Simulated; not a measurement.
# Ag2I2PbO3Mn, LDA: a self-consistent calculation at fixed positions

Program: an electronic-structure code (development build), plane waves with its own PAW datasets. The cell is a stack of two films. It was generated, and needn't be a real material.

## Input

Lengths are in Å, energies in eV and positions fractional. Keys for the starting density, mixing and convergence are left out.

```yaml
crystal:
  lattice:
    - [4.417073, -0.013965, -0.096343]
    - [0.014017, -4.309069, 0.046462]
    - [-0.256495, -0.12323, 12.018832]
  atoms:
    - { symbol: Ag, position: [0.21994, 0.883667, 0.239049] }
    - { symbol: Ag, position: [0.733238, 0.394489, 0.55367] }
    - { symbol: I, position: [0.724173, 0.892921, 0.077053] }
    - { symbol: I, position: [0.231291, 0.379562, 0.398598] }
    - { symbol: Pb, position: [0.293171, 0.365864, 0.925667] }
    - { symbol: O, position: [0.793188, 0.403369, 0.758476] }
    - { symbol: O, position: [0.794012, 0.887957, 0.909124] }
    - { symbol: O, position: [0.293932, 0.883265, 0.759305] }
    - { symbol: Mn, position: [0.78597, 0.892207, 0.75718] }
kpoints:
  mp_grid: { grid: [4, 4, 2], shift: [0.0, 0.0, 0.0] }
magnetization:
  spin_polarized: true
  magnetic_field: -40.66
scf:
  occupations: { method: fermi_dirac }
hamiltonian:
  pseudopotentials: { kind: paw }
  xc: lda
basis:
  ecutwfc: 420
```

## Result

- Free energy: -46730.8540 eV per cell, -5192.3171 eV per atom (its zero depends on the PAW datasets)
- Energy extrapolated to zero smearing: -46730.8014 eV per cell
- Valence electrons: 119
- k-points at the start of the run: 20
- Spin: collinear
- Total spin moment of the cell: about -3.6 μB

Electrons near each atom are the smooth valence density's integral over a sphere (radii in Å: Ag 1.40, I 1.40, Pb 1.40, O 0.95, Mn 1.40). The spheres may overlap, only waves up to 11 Å⁻¹ are summed, and the values aren't ionic charges. The spin moments are the program's own, from other spheres that don't overlap.

| Atom | Electrons | Spin moment, μB |
|---|---|---|
| Ag 1 | 17.93 | 0.01 |
| Ag 2 | 17.84 | -0.01 |
| I 3 | 15.14 | 0.00 |
| I 4 | 15.06 | 0.00 |
| Pb 5 | 11.68 | -0.02 |
| O 6 | 5.43 | 0.01 |
| O 7 | 5.63 | 0.02 |
| O 8 | 5.39 | 0.07 |
| Mn 9 | 14.40 | -2.94 |

Long-wave Fourier components of the smooth valence density, as its integral over the cell times exp(-iG·r), in electrons:

| h k l | d, Å | Re | Im |
|---|---|---|---|
| 0 0 1 | 12.008 | 3.31 | 5.95 |
| 0 0 2 | 6.004 | -6.50 | 5.90 |
| 1 0 0 | 4.414 | 2.13 | 7.28 |
| 0 1 0 | 4.308 | 6.42 | 4.08 |
| 1 0 -1 | 4.202 | 29.3 | 3.42 |
| 1 0 1 | 4.086 | -33.5 | 1.30 |
| 0 1 1 | 4.083 | 31.0 | 13.9 |
| 0 1 -1 | 4.028 | 20.8 | 26.0 |
| 0 0 3 | 4.003 | -7.89 | -4.38 |
| 1 0 -2 | 3.632 | -36.7 | 11.0 |
| 0 1 2 | 3.536 | -15.6 | -34.5 |
| 1 0 2 | 3.485 | 20.4 | 16.7 |
| 0 1 -2 | 3.466 | -36.7 | -13.9 |
| 1 1 0 | 3.094 | -3.33 | 7.94 |

This state isn't known to be the ground state.
